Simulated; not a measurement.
# S4N4C4Ca2, a composed functional: a self-consistent calculation at fixed positions

Program: an electronic-structure code (development build), plane waves with its own PAW datasets. The cell is strained, with displaced atoms. It was generated, and needn't be a real material.

## Input

Lengths are in Å, energies in eV and positions fractional. Keys for the starting density, mixing and convergence are left out.

```yaml
crystal:
  lattice:
    - [4.746039, 3.208216, -0.024216]
    - [4.788286, -3.271462, -0.024228]
    - [0.15133, -0.000755, -7.812408]
  atoms:
    - { symbol: S, position: [0.737183, 0.852901, 0.318937] }
    - { symbol: S, position: [0.147842, 0.256642, 0.172509] }
    - { symbol: S, position: [0.265391, 0.148278, 0.67481] }
    - { symbol: S, position: [0.85213, 0.741398, 0.828413] }
    - { symbol: "N", position: [0.775331, 0.340421, 0.551867] }
    - { symbol: "N", position: [0.649418, 0.229287, 0.955692] }
    - { symbol: "N", position: [0.228915, 0.654006, 0.444343] }
    - { symbol: "N", position: [0.350477, 0.772903, 0.052364] }
    - { symbol: C, position: [0.976014, 0.269379, 0.593455] }
    - { symbol: C, position: [0.739143, 0.027954, 0.888505] }
    - { symbol: C, position: [0.023703, 0.742819, 0.402458] }
    - { symbol: C, position: [0.251168, 0.974275, 0.098803] }
    - { symbol: Ca, position: [0.588415, 0.414212, 0.25271] }
    - { symbol: Ca, position: [0.400601, 0.596672, 0.752541] }
kpoints:
  mp_grid: { grid: [4, 4, 3], shift: [0.0, 0.0, 0.0] }
magnetization:
  spin_polarized: false
scf:
  occupations: { method: fermi_dirac }
  lower_state_search: "off"
hamiltonian:
  pseudopotentials: { kind: paw }
  xc:
    exchange: { pbe: { weight: 1.0, kappa: 0.995, mu: 0.263 } }
    correlation: pbesol
basis:
  ecutwfc: 420
```

## Result

- Free energy: -9903.5777 eV per cell, -707.3984 eV per atom (its zero depends on the PAW datasets)
- Energy extrapolated to zero smearing: -9903.5777 eV per cell
- Valence electrons: 80
- k-points at the start of the run: 26
- Spin: not polarised

Electrons near each atom are the smooth valence density's integral over a sphere (radii in Å: S 1.32, N 1.02, C 1.06, Ca 1.40). The spheres may overlap, only waves up to 11 Å⁻¹ are summed, and the values aren't ionic charges.

| Atom | Electrons |
|---|---|
| S 1 | 5.63 |
| S 2 | 5.69 |
| S 3 | 5.62 |
| S 4 | 5.72 |
| N 5 | 5.49 |
| N 6 | 5.26 |
| N 7 | 5.43 |
| N 8 | 5.41 |
| C 9 | 5.00 |
| C 10 | 4.72 |
| C 11 | 4.90 |
| C 12 | 4.91 |
| Ca 13 | 8.36 |
| Ca 14 | 8.33 |

Long-wave Fourier components of the smooth valence density, as the integral over the cell of the density times exp(-iG·r), in electrons:

| h k l | d, Å | Re | Im |
|---|---|---|---|
| 0 0 1 | 7.811 | 0.18 | -0.31 |
| 0 1 0 | 5.391 | -5.90 | 0.28 |
| 1 0 0 | 5.326 | -6.12 | -0.47 |
| 1 1 0 | 4.766 | 14.3 | 0.03 |
| 0 1 1 | 4.466 | 7.81 | 0.59 |
| 1 0 1 | 4.429 | -7.54 | 0.08 |
| 0 1 -1 | 4.409 | 8.46 | 0.05 |
| 1 0 -1 | 4.373 | -8.82 | -0.28 |
| 1 1 1 | 4.113 | -0.52 | -0.41 |
| 1 1 -1 | 4.025 | 0.55 | 0.34 |
| 0 0 2 | 3.906 | -5.61 | 0.24 |
| 1 -1 0 | 3.240 | -1.07 | 0.34 |
| 0 1 2 | 3.184 | -5.24 | -1.21 |
| 1 0 2 | 3.170 | -4.06 | -0.14 |

This state isn't known to be the ground state.
